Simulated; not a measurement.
# Pt4Dy2Si4, r2SCAN +U: a self-consistent calculation at fixed positions

Program: an electronic-structure code (development build), plane waves with its own PAW datasets. The cell is strained, with displaced atoms. It was generated, and needn't be a real material.

## Input

Lengths are in Å, energies in eV and positions fractional. Keys for the starting density, mixing and convergence are left out.

```yaml
crystal:
  lattice:
    - [-2.104223, 6.224994, 4.930145]
    - [4.189642, -0.0465, 0.051083]
    - [2.011223, 2.027897, -4.909701]
  atoms:
    - { symbol: Pt, position: [0.356017, 0.20357, 0.899911] }
    - { symbol: Pt, position: [0.881164, 0.26605, 0.303843] }
    - { symbol: Pt, position: [0.112306, 0.744086, 0.677622] }
    - { symbol: Pt, position: [0.626663, 0.733761, 0.133712] }
    - { symbol: Dy, position: [0.051353, 0.056074, 0.027565], spin: 5.0 }
    - { symbol: Dy, position: [0.533271, 0.902066, 0.556363], spin: -5.0 }
    - { symbol: Si, position: [0.155816, 0.433644, 0.361615] }
    - { symbol: Si, position: [0.667102, 0.358598, 0.893077] }
    - { symbol: Si, position: [0.314308, 0.625642, 0.0615] }
    - { symbol: Si, position: [0.784841, 0.643196, 0.510867] }
kpoints:
  mp_grid: { grid: [3, 5, 4], shift: [0.5, 0.5, 0.0] }
magnetization:
  spin_polarized: true
scf:
  occupations: { method: fermi_dirac }
hamiltonian:
  pseudopotentials: { kind: paw }
  xc: r2scan
  hubbard:
    projectors: all-electron-ortho-atomic
    sites: [{ species: Dy, l: f, u_eff: 2.94 }]
basis:
  ecutwfc: 500
```

## Result

- Free energy: -73945.5746 eV per cell, -7394.5575 eV per atom (its zero depends on the PAW datasets)
- Energy extrapolated to zero smearing: -73945.5011 eV per cell
- Valence electrons: 128
- k-points at the start of the run: 31
- Spin: collinear
- Total spin moment of the cell: about -0.1 μB

Electrons near each atom are the smooth valence density's integral over a sphere (radii in Å: Pt 1.40, Dy 1.40, Si 1.40). The spheres may overlap, only waves up to 11 Å⁻¹ are summed, and the values aren't ionic charges. The spin moments are the program's own, from other spheres that don't overlap.

| Atom | Electrons | Spin moment, μB |
|---|---|---|
| Pt 1 | 17.38 | -0.01 |
| Pt 2 | 17.44 | 0.00 |
| Pt 3 | 17.27 | 0.00 |
| Pt 4 | 17.52 | -0.01 |
| Dy 5 | 17.94 | 5.01 |
| Dy 6 | 17.83 | -5.04 |
| Si 7 | 4.04 | 0.00 |
| Si 8 | 3.86 | 0.00 |
| Si 9 | 4.45 | 0.00 |
| Si 10 | 4.30 | 0.00 |

Long-wave Fourier components of the smooth valence density, as its integral over the cell times exp(-iG·r), in electrons:

| h k l | d, Å | Re | Im |
|---|---|---|---|
| 1 0 0 | 7.628 | 2.06 | -2.40 |
| 0 0 1 | 5.134 | 11.6 | -1.33 |
| 1 0 -1 | 4.939 | -22.7 | -3.90 |
| 0 1 0 | 3.890 | 20.9 | 4.57 |
| 1 -1 -1 | 3.822 | 12.6 | -3.34 |
| 2 0 0 | 3.814 | 20.0 | -16.2 |
| 1 0 1 | 3.800 | 28.5 | -16.3 |
| 1 -1 0 | 3.715 | 3.28 | 7.81 |
| 0 1 1 | 3.622 | -4.76 | -9.62 |
| 2 0 -1 | 3.571 | -11.7 | -2.02 |
| 1 1 0 | 3.260 | -5.83 | -18.1 |
| 2 -1 -1 | 3.244 | -7.12 | 5.78 |
| 2 -1 0 | 2.973 | -21.2 | -12.4 |
| 1 1 1 | 2.907 | -17.5 | -11.3 |

This state isn't known to be the ground state. An open f shell has many self-consistent states, and a run often ends in a higher one.
